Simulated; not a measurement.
# F6TlRb2K, PBE: a self-consistent calculation at fixed positions

Program: an electronic-structure code (development build), plane waves with its own PAW datasets. The cell is a known structure type with other elements put in, at an estimated volume. It was generated, and needn't be a real material.

## Input

Lengths are in Å, energies in eV and positions fractional. Keys for the starting density, mixing and convergence are left out.

```yaml
crystal:
  lattice:
    - [0.0, 4.605941, 4.605941]
    - [4.605941, 0.0, 4.605941]
    - [4.605941, 4.605941, 0.0]
  atoms:
    - { symbol: F, position: [0.7807, 0.2193, 0.2193] }
    - { symbol: F, position: [0.2193, 0.7807, 0.2193] }
    - { symbol: F, position: [0.2193, 0.7807, 0.7807] }
    - { symbol: F, position: [0.7807, 0.2193, 0.7807] }
    - { symbol: F, position: [0.2193, 0.2193, 0.7807] }
    - { symbol: F, position: [0.7807, 0.7807, 0.2193] }
    - { symbol: Tl, position: [0.0, 0.0, 0.0] }
    - { symbol: Rb, position: [0.25, 0.25, 0.25] }
    - { symbol: Rb, position: [0.75, 0.75, 0.75] }
    - { symbol: K, position: [0.5, 0.5, 0.5] }
kpoints:
  mp_grid: { grid: [4, 4, 4], shift: [0.0, 0.0, 0.0] }
magnetization:
  spin_polarized: false
scf:
  occupations: { method: fermi_dirac }
  lower_state_search: "off"
hamiltonian:
  pseudopotentials: { kind: paw }
  xc: pbe
basis:
  ecutwfc: 420
```

## Result

- Free energy: -24372.9887 eV per cell, -2437.2989 eV per atom (its zero depends on the PAW datasets)
- Energy extrapolated to zero smearing: -24372.9887 eV per cell
- Valence electrons: 82
- k-points at the start of the run: 8
- Spin: not polarised

Electrons near each atom are the smooth valence density's integral over a sphere (radii in Å: F 0.96, Tl 1.40, Rb 1.40, K 1.40). The spheres may overlap, only waves up to 11 Å⁻¹ are summed, and the values aren't ionic charges.

| Atom | Electrons |
|---|---|
| F 1 | 6.73 |
| F 2 | 6.73 |
| F 3 | 6.73 |
| F 4 | 6.73 |
| F 5 | 6.73 |
| F 6 | 6.73 |
| Tl 7 | 11.96 |
| Rb 8 | 7.43 |
| Rb 9 | 7.43 |
| K 10 | 7.89 |

Long-wave Fourier components of the smooth valence density, as its integral over the cell times exp(-iG·r), in electrons:

| h k l | d, Å | Re | Im |
|---|---|---|---|
| 0 0 1 | 5.319 | 10.6 | 0.00 |
| 0 1 0 | 5.319 | 10.6 | 0.00 |
| 1 0 0 | 5.319 | 10.6 | 0.00 |
| 1 1 1 | 5.319 | 10.6 | 0.00 |
| 0 1 1 | 4.606 | 17.8 | 0.00 |
| 1 0 1 | 4.606 | 17.8 | 0.00 |
| 1 1 0 | 4.606 | 17.8 | 0.00 |
| 0 1 -1 | 3.257 | 12.2 | 0.00 |
| 1 0 -1 | 3.257 | 12.2 | 0.00 |
| 1 1 2 | 3.257 | 12.2 | 0.00 |
| 1 2 1 | 3.257 | 12.2 | 0.00 |
| 1 -1 0 | 3.257 | 12.2 | 0.00 |
| 2 1 1 | 3.257 | 12.2 | 0.00 |
| 0 1 2 | 2.777 | -0.09 | 0.00 |

This state isn't known to be the ground state.
